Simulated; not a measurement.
# Ti2N2Br2, a composed functional: a self-consistent calculation at fixed positions

Program: an electronic-structure code (development build), plane waves with its own PAW datasets. The cell is a slab in vacuum. It was generated, and needn't be a real material.

## Input

Lengths are in Å, energies in eV and positions fractional. Keys for the starting density, mixing and convergence are left out.

```yaml
crystal:
  lattice:
    - [3.955206, 0.0, 0.0]
    - [0.058008, 3.396945, 0.0]
    - [0.0, 0.0, 22.54445999]
  atoms:
    - { symbol: Ti, position: [0.935274, 0.521751, 0.52966849] }
    - { symbol: Ti, position: [0.450243, 0.037144, 0.4625464] }
    - { symbol: "N", position: [0.953971, 0.105526, 0.47632977] }
    - { symbol: "N", position: [0.47535, 0.509576, 0.5278282] }
    - { symbol: Br, position: [0.965951, 0.999313, 0.62296724] }
    - { symbol: Br, position: [0.484825, 0.506362, 0.37703276] }
kpoints:
  mp_grid: { grid: [5, 5, 1], shift: [0.5, 0.5, 0.0] }
magnetization:
  spin_polarized: false
scf:
  occupations: { method: fermi_dirac }
  lower_state_search: "off"
hamiltonian:
  pseudopotentials: { kind: paw }
  xc: { exchange: r2scan, correlation: pbesol }
efield:
  axis: 3
  dipole_correction: true
  amplitude: 0.064
basis:
  ecutwfc: 500
```

## Result

- Free energy: -11394.4791 eV per cell, -1899.0799 eV per atom (its zero depends on the PAW datasets)
- Energy extrapolated to zero smearing: -11394.4780 eV per cell
- Valence electrons: 48
- k-points at the start of the run: 13
- Spin: not polarised

Electrons near each atom are the smooth valence density's integral over a sphere (radii in Å: Ti 1.40, N 1.02, Br 1.40). The spheres may overlap, only waves up to 11 Å⁻¹ are summed, and the values aren't ionic charges.

| Atom | Electrons |
|---|---|
| Ti 1 | 11.67 |
| Ti 2 | 11.14 |
| N 3 | 5.05 |
| N 4 | 4.94 |
| Br 5 | 6.09 |
| Br 6 | 6.17 |

Long-wave Fourier components of the smooth valence density, as the integral over the cell of the density times exp(-iG·r), in electrons:

| h k l | d, Å | Re | Im |
|---|---|---|---|
| 0 0 1 | 22.544 | -42.8 | -0.41 |
| 0 0 2 | 11.272 | 30.4 | 0.73 |
| 0 0 3 | 7.515 | -17.4 | -0.90 |
| 0 0 4 | 5.636 | 9.51 | 0.88 |
| 0 0 5 | 4.509 | -7.71 | -0.71 |
| 1 0 0 | 3.955 | -0.46 | 1.82 |
| 1 0 1 | 3.895 | -1.50 | 5.97 |
| 1 0 -1 | 3.895 | 2.15 | -9.32 |
| 0 0 6 | 3.757 | 8.80 | 0.41 |
| 1 0 2 | 3.732 | 3.04 | -10.2 |
| 1 0 -2 | 3.732 | -2.96 | 12.9 |
| 1 0 3 | 3.500 | -3.85 | 9.48 |
| 1 0 -3 | 3.500 | 2.75 | -11.6 |
| 0 1 0 | 3.397 | -0.96 | -2.76 |

This state isn't known to be the ground state.
